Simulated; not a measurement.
# Se2TbRb, PBE: a self-consistent calculation at fixed positions

Program: an electronic-structure code (development build), plane waves with its own PAW datasets. The cell is strained, with displaced atoms. It was generated, and needn't be a real material.

## Input

Lengths are in Å, energies in eV and positions fractional. Keys for the starting density, mixing and convergence are left out.

```yaml
crystal:
  lattice:
    - [2.139375, 3.604617, 0.002702]
    - [-2.143454, 3.606972, 0.05722]
    - [-0.10041, -2.339281, 7.854282]
  atoms:
    - { symbol: Se, position: [0.301595, 0.230939, 0.70726] }
    - { symbol: Se, position: [0.754689, 0.784185, 0.327154] }
    - { symbol: Tb, position: [0.470846, 0.517839, 0.512368] }
    - { symbol: Rb, position: [0.996847, 0.979355, 0.021157] }
kpoints:
  mp_grid: { grid: [5, 5, 3], shift: [0.5, 0.0, 0.0] }
magnetization:
  spin_polarized: false
scf:
  occupations: { method: fermi_dirac }
  lower_state_search: "off"
hamiltonian:
  pseudopotentials: { kind: paw }
  xc: pbe
basis:
  ecutwfc: 420
```

## Result

- Free energy: -24150.3804 eV per cell, -6037.5951 eV per atom (its zero depends on the PAW datasets)
- Energy extrapolated to zero smearing: -24149.9754 eV per cell
- Valence electrons: 60
- k-points at the start of the run: 38
- Spin: not polarised

Electrons near each atom are the smooth valence density's integral over a sphere (radii in Å: Se 1.40, Tb 1.40, Rb 1.40). The spheres may overlap, only waves up to 11 Å⁻¹ are summed, and the values aren't ionic charges.

| Atom | Electrons |
|---|---|
| Se 1 | 15.13 |
| Se 2 | 15.13 |
| Tb 3 | 16.88 |
| Rb 4 | 7.48 |

Long-wave Fourier components of the smooth valence density, as its integral over the cell times exp(-iG·r), in electrons:

| h k l | d, Å | Re | Im |
|---|---|---|---|
| 0 0 1 | 7.872 | -20.6 | 1.52 |
| 0 0 2 | 3.936 | 0.75 | 0.42 |
| 0 1 0 | 3.656 | -3.90 | 1.97 |
| 1 0 0 | 3.629 | -11.3 | -1.68 |
| 1 1 -1 | 3.555 | 0.44 | -1.52 |
| 1 0 -1 | 3.527 | -3.35 | 5.57 |
| 0 1 -1 | 3.486 | -5.74 | -0.57 |
| 1 1 0 | 3.464 | -5.60 | 6.98 |
| 0 1 1 | 3.168 | 35.5 | -5.30 |
| 1 0 1 | 3.104 | 37.1 | -5.37 |
| 1 1 -2 | 3.055 | 31.8 | 4.23 |
| 1 0 -2 | 2.922 | 9.93 | -2.03 |
| 1 1 1 | 2.889 | 0.43 | -2.56 |
| 0 1 -2 | 2.862 | 3.96 | 2.99 |

This state isn't known to be the ground state.
